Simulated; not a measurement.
# W4Mg4, PBEsol: a self-consistent calculation at fixed positions

Program: an electronic-structure code (development build), plane waves with its own PAW datasets. The cell is strained, with displaced atoms. It was generated, and needn't be a real material.

## Input

Lengths are in Å, energies in eV and positions fractional. Keys for the starting density, mixing and convergence are left out.

```yaml
crystal:
  lattice:
    - [4.506394, -0.165326, -4.856602]
    - [-0.111208, 5.795917, 0.085051]
    - [4.720584, -0.018579, 5.007197]
  atoms:
    - { symbol: W, position: [0.427901, 0.204227, 0.653697] }
    - { symbol: W, position: [0.89973, 0.165052, 0.098237] }
    - { symbol: W, position: [0.103105, 0.825803, 0.859326] }
    - { symbol: W, position: [0.532691, 0.842602, 0.361905] }
    - { symbol: Mg, position: [0.087511, 0.714391, 0.329354] }
    - { symbol: Mg, position: [0.58954, 0.665294, 0.920638] }
    - { symbol: Mg, position: [0.375184, 0.283343, 0.163748] }
    - { symbol: Mg, position: [0.803249, 0.260445, 0.610486] }
kpoints:
  mp_grid: { grid: [3, 3, 3], shift: [0.0, 0.5, 0.5] }
magnetization:
  spin_polarized: false
scf:
  occupations: { method: fermi_dirac }
  lower_state_search: "off"
hamiltonian:
  pseudopotentials: { kind: paw }
  xc: pbesol
basis:
  ecutwfc: 420
```

## Result

- Free energy: -48652.3098 eV per cell, -6081.5387 eV per atom (its zero depends on the PAW datasets)
- Energy extrapolated to zero smearing: -48652.0920 eV per cell
- Valence electrons: 96
- k-points at the start of the run: 14
- Spin: not polarised

Electrons near each atom are the smooth valence density's integral over a sphere (radii in Å: W 1.40, Mg 1.40). The spheres may overlap, only waves up to 11 Å⁻¹ are summed, and the values aren't ionic charges.

| Atom | Electrons |
|---|---|
| W 1 | 11.88 |
| W 2 | 11.80 |
| W 3 | 11.77 |
| W 4 | 11.82 |
| Mg 5 | 8.66 |
| Mg 6 | 8.66 |
| Mg 7 | 8.69 |
| Mg 8 | 8.83 |

Long-wave Fourier components of the smooth valence density, as its integral over the cell times exp(-iG·r), in electrons:

| h k l | d, Å | Re | Im |
|---|---|---|---|
| 0 0 1 | 6.866 | 4.21 | -2.51 |
| 1 0 0 | 6.605 | -6.74 | -0.76 |
| 0 1 0 | 5.790 | 12.2 | -2.38 |
| 1 0 -1 | 4.928 | 12.2 | 0.34 |
| 1 0 1 | 4.608 | 7.10 | -2.08 |
| 1 -1 0 | 4.464 | -4.28 | -4.91 |
| 0 1 -1 | 4.445 | -5.86 | 3.79 |
| 0 1 1 | 4.408 | 3.19 | 2.67 |
| 1 1 0 | 4.252 | 9.73 | 3.94 |
| 1 -1 -1 | 3.811 | 3.15 | 2.64 |
| 1 1 -1 | 3.697 | 7.68 | -12.0 |
| 1 -1 1 | 3.678 | 31.1 | 4.04 |
| 1 1 1 | 3.537 | 12.4 | 2.41 |
| 0 0 2 | 3.433 | -5.14 | -0.73 |

This state isn't known to be the ground state.
